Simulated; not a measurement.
# HSiGaCa, PBE: a self-consistent calculation at fixed positions

Program: an electronic-structure code (development build), plane waves with its own PAW datasets. The cell is strained, with displaced atoms. It was generated, and needn't be a real material.

## Input

Lengths are in Å, energies in eV and positions fractional. Keys for the starting density, mixing and convergence are left out.

```yaml
crystal:
  lattice:
    - [4.126623, -0.031171, -0.153258]
    - [-2.090307, 3.49479, 0.074723]
    - [-0.17842, -0.002561, 4.610207]
  atoms:
    - { symbol: H, position: [0.702359, 0.331927, 0.946039] }
    - { symbol: Si, position: [0.333728, 0.662469, 0.409342] }
    - { symbol: Ga, position: [0.679237, 0.364105, 0.553473] }
    - { symbol: Ca, position: [0.999044, 0.007181, 0.017768] }
kpoints:
  mp_grid: { grid: [5, 5, 4], shift: [0.5, 0.5, 0.5] }
magnetization:
  spin_polarized: false
scf:
  occupations: { method: fermi_dirac }
  lower_state_search: "off"
hamiltonian:
  pseudopotentials: { kind: paw }
  xc: pbe
basis:
  ecutwfc: 420
```

## Result

- Free energy: -6252.8450 eV per cell, -1563.2112 eV per atom (its zero depends on the PAW datasets)
- Energy extrapolated to zero smearing: -6252.8438 eV per cell
- Valence electrons: 28
- k-points at the start of the run: 50
- Spin: not polarised

Electrons near each atom are the smooth valence density's integral over a sphere (radii in Å: H 0.66, Si 1.40, Ga 1.40, Ca 1.40). The spheres may overlap, only waves up to 11 Å⁻¹ are summed, and the values aren't ionic charges.

| Atom | Electrons |
|---|---|
| H 1 | 0.66 |
| Si 2 | 3.43 |
| Ga 3 | 12.28 |
| Ca 4 | 8.51 |

Long-wave Fourier components of the smooth valence density, as its integral over the cell times exp(-iG·r), in electrons:

| h k l | d, Å | Re | Im |
|---|---|---|---|
| 0 0 1 | 4.600 | -4.07 | 1.72 |
| 1 -1 0 | 3.567 | 1.04 | -7.81 |
| 1 0 0 | 3.520 | 1.01 | 8.23 |
| 0 1 0 | 3.479 | -1.42 | -6.95 |
| 1 -1 -1 | 2.912 | 5.32 | 8.49 |
| 1 0 -1 | 2.889 | 12.6 | -4.56 |
| 0 1 -1 | 2.777 | 7.91 | 7.14 |
| 0 1 1 | 2.772 | 13.3 | 2.48 |
| 1 -1 1 | 2.735 | 11.4 | 5.06 |
| 1 0 1 | 2.711 | 5.55 | -7.77 |
| 0 0 2 | 2.300 | 10.8 | -5.13 |
| 2 -1 0 | 2.059 | 11.2 | 0.26 |
| 1 -2 0 | 2.034 | 10.8 | 2.35 |
| 1 1 0 | 2.008 | 10.7 | -2.10 |

This state isn't known to be the ground state.
